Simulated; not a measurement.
# Si2Te4, r2SCAN: a self-consistent calculation at fixed positions

Program: an electronic-structure code (development build), plane waves with its own PAW datasets. The cell is a known structure type with other elements put in, at an estimated volume, with no exact symmetry. It was generated, and needn't be a real material.

## Input

Lengths are in Å, energies in eV and positions fractional. Keys for the starting density, mixing and convergence are left out.

```yaml
crystal:
  lattice:
    - [-3.61471497, 3.57516299, 3.06302705]
    - [3.5937318, -3.57898227, 3.04288145]
    - [3.59838369, 3.56265098, -3.06751003]
  atoms:
    - { symbol: Si, position: [0.223921, 0.218853, 0.008416] }
    - { symbol: Si, position: [0.732974, 0.785338, 0.021312] }
    - { symbol: Te, position: [0.633492, 0.151102, 0.786482] }
    - { symbol: Te, position: [0.112613, 0.291471, 0.451277] }
    - { symbol: Te, position: [0.365955, 0.889358, 0.204668] }
    - { symbol: Te, position: [0.832737, 0.657814, 0.514989] }
kpoints:
  mp_grid: { grid: [4, 4, 4], shift: [0.0, 0.0, 0.5] }
magnetization:
  spin_polarized: false
scf:
  occupations: { method: fermi_dirac, width: 0.116 }
  lower_state_search: "off"
hamiltonian:
  pseudopotentials: { kind: paw }
  xc: r2scan
basis:
  ecutwfc: 500
```

## Result

- Free energy: -29254.0624 eV per cell, -4875.6771 eV per atom (its zero depends on the PAW datasets)
- Energy extrapolated to zero smearing: -29253.9912 eV per cell
- Valence electrons: 72
- k-points at the start of the run: 32
- Spin: not polarised

Electrons near each atom are the smooth valence density's integral over a sphere (radii in Å: Si 1.40, Te 1.40). The spheres may overlap, only waves up to 11 Å⁻¹ are summed, and the values aren't ionic charges.

| Atom | Electrons |
|---|---|
| Si 1 | 2.87 |
| Si 2 | 2.91 |
| Te 3 | 13.97 |
| Te 4 | 14.03 |
| Te 5 | 14.01 |
| Te 6 | 13.96 |

Long-wave Fourier components of the smooth valence density, as its integral over the cell times exp(-iG·r), in electrons:

| h k l | d, Å | Re | Im |
|---|---|---|---|
| 1 -1 0 | 5.078 | -9.31 | -2.47 |
| 0 0 1 | 5.055 | -13.7 | -2.92 |
| 1 0 -1 | 4.670 | 1.93 | -1.12 |
| 0 1 -1 | 4.643 | 2.01 | 2.85 |
| 0 1 0 | 4.639 | 7.65 | -3.75 |
| 1 0 0 | 4.637 | -0.81 | 2.71 |
| 1 -1 -1 | 3.596 | -15.3 | 1.46 |
| 1 -1 1 | 3.569 | -8.20 | -1.39 |
| 1 1 -1 | 3.053 | 34.8 | 0.95 |
| 2 -1 -1 | 2.853 | -28.2 | -2.53 |
| 1 0 -2 | 2.846 | 22.0 | -1.17 |
| 1 -2 0 | 2.840 | -28.9 | -0.38 |
| 2 -1 0 | 2.838 | 28.3 | 4.65 |
| 1 -2 1 | 2.834 | 27.0 | 1.90 |

This state isn't known to be the ground state.
